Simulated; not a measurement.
# PbAuHoAlAsO4, r2SCAN +U: a self-consistent calculation at fixed positions

Program: an electronic-structure code (development build), plane waves with its own PAW datasets. The cell is a stack of two films. It was generated, and needn't be a real material.

## Input

Lengths are in Å, energies in eV and positions fractional. Keys for the starting density, mixing and convergence are left out.

```yaml
crystal:
  lattice:
    - [4.893142, 0.010504, 0.003537]
    - [-0.115425, -4.821116, -0.020867]
    - [0.005574, 0.032781, 7.66313]
  atoms:
    - { symbol: Pb, position: [0.612292, 0.60355, 0.330068] }
    - { symbol: Au, position: [0.6268, 0.0973, 0.103074] }
    - { symbol: Ho, position: [0.147802, 0.10578, 0.341902] }
    - { symbol: Al, position: [0.520558, 0.103425, 0.849486] }
    - { symbol: As, position: [0.521298, 0.577682, 0.621497] }
    - { symbol: O, position: [0.153403, 0.752267, 0.638079] }
    - { symbol: O, position: [0.670682, 0.759129, 0.877705] }
    - { symbol: O, position: [0.656746, 0.212775, 0.612019] }
    - { symbol: O, position: [0.126475, 0.219212, 0.829065] }
kpoints:
  mp_grid: { grid: [4, 4, 3], shift: [0.0, 0.0, 0.0] }
magnetization:
  spin_polarized: false
scf:
  occupations: { method: fermi_dirac }
hamiltonian:
  pseudopotentials: { kind: paw }
  xc: r2scan
  hubbard: { projectors: atomic, sites: [{ species: Ho, l: f, u_eff: 6.23 }] }
basis:
  ecutwfc: 500
```

## Result

- Free energy: -44081.7152 eV per cell, -4897.9684 eV per atom (its zero depends on the PAW datasets)
- Energy extrapolated to zero smearing: -44081.6003 eV per cell
- Valence electrons: 96
- k-points at the start of the run: 26
- Spin: not polarised

Electrons near each atom are the smooth valence density's integral over a sphere (radii in Å: Pb 1.40, Au 1.40, Ho 1.40, Al 1.40, As 1.40, O 0.95). The spheres may overlap, only waves up to 11 Å⁻¹ are summed, and the values aren't ionic charges.

| Atom | Electrons |
|---|---|
| Pb 1 | 12.29 |
| Au 2 | 18.06 |
| Ho 3 | 18.63 |
| Al 4 | 3.38 |
| As 5 | 14.37 |
| O 6 | 5.42 |
| O 7 | 5.54 |
| O 8 | 5.62 |
| O 9 | 5.38 |

Eigenvalues of the Hubbard occupation matrices (for one spin):

- Ho 3 4f: 0.00 0.23 1.00 1.00 1.00 1.00 1.00

Long-wave Fourier components of the smooth valence density, as its integral over the cell times exp(-iG·r), in electrons:

| h k l | d, Å | Re | Im |
|---|---|---|---|
| 0 0 1 | 7.663 | -12.2 | -8.66 |
| 1 0 0 | 4.891 | -21.2 | 7.16 |
| 0 1 0 | 4.821 | 10.4 | -7.63 |
| 1 0 1 | 4.125 | -1.26 | 10.0 |
| 1 0 -1 | 4.121 | -2.27 | 14.2 |
| 0 1 -1 | 4.096 | 25.1 | 8.57 |
| 0 1 1 | 4.065 | 2.70 | -22.0 |
| 0 0 2 | 3.832 | -9.72 | -2.39 |
| 1 -1 0 | 3.479 | 18.9 | 2.12 |
| 1 1 0 | 3.390 | 7.53 | -15.4 |
| 1 -1 1 | 3.176 | -22.9 | 2.92 |
| 1 -1 -1 | 3.159 | -12.3 | 11.3 |
| 1 1 -1 | 3.106 | -10.9 | 12.7 |
| 1 1 1 | 3.094 | -23.9 | 22.8 |

This state isn't known to be the ground state.
